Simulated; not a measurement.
# Cs, PBE: a self-consistent calculation at fixed positions

Program: an electronic-structure code (development build), plane waves with its own PAW datasets. The system is an isolated atom, molecule or cluster in a periodic box.

## Input

Lengths are in Å, energies in eV and positions fractional. Keys for the starting density, mixing and convergence are left out.

```yaml
crystal:
  lattice:
    - [10.929641, 0.0, 0.0]
    - [0.0, 10.770098, 0.0]
    - [0.0, 0.0, 10.708539]
  atoms:
    - { symbol: Cs, position: [0.5, 0.5, 0.5], spin: 1.0 }
kpoints:
  mp_grid: { grid: [1, 1, 1], shift: [0.0, 0.0, 0.0] }
magnetization:
  spin_polarized: true
scf:
  occupations: { method: fermi_dirac, width: 0.0116 }
hamiltonian:
  pseudopotentials: { kind: paw }
  xc: pbe
basis:
  ecutwfc: 420
```

## Result

- Free energy: -5670.1262 eV per cell, -5670.1262 eV per atom (its zero depends on the PAW datasets)
- Energy extrapolated to zero smearing: -5670.1262 eV per cell
- Valence electrons: 9
- k-points at the start of the run: 1
- Spin: collinear
- Total spin moment of the cell: about 1.0 μB

Electrons near each atom are the smooth valence density's integral over a sphere (radii in Å: Cs 1.40). The spheres may overlap, only waves up to 11 Å⁻¹ are summed, and the values aren't ionic charges. The spin moments are the program's own, from other spheres that don't overlap.

| Atom | Electrons | Spin moment, μB |
|---|---|---|
| Cs 1 | 6.65 | 0.91 |

Long-wave Fourier components of the smooth valence density, as its integral over the cell times exp(-iG·r), in electrons:

| h k l | d, Å | Re | Im |
|---|---|---|---|
| 1 0 0 | 10.930 | -7.99 | 0.00 |
| 0 1 0 | 10.770 | -7.96 | 0.00 |
| 0 0 1 | 10.709 | -7.95 | 0.00 |
| 1 1 0 | 7.671 | 7.20 | 0.00 |
| 1 -1 0 | 7.671 | 7.20 | 0.00 |
| 1 0 1 | 7.649 | 7.19 | 0.00 |
| 1 0 -1 | 7.649 | 7.19 | 0.00 |
| 0 1 1 | 7.594 | 7.17 | 0.00 |
| 0 1 -1 | 7.594 | 7.17 | 0.00 |
| 1 1 1 | 6.236 | -6.55 | 0.00 |
| 1 1 -1 | 6.236 | -6.55 | 0.00 |
| 1 -1 1 | 6.236 | -6.55 | 0.00 |
| 1 -1 -1 | 6.236 | -6.55 | 0.00 |
| 2 0 0 | 5.465 | 6.09 | 0.00 |

This state isn't known to be the ground state.
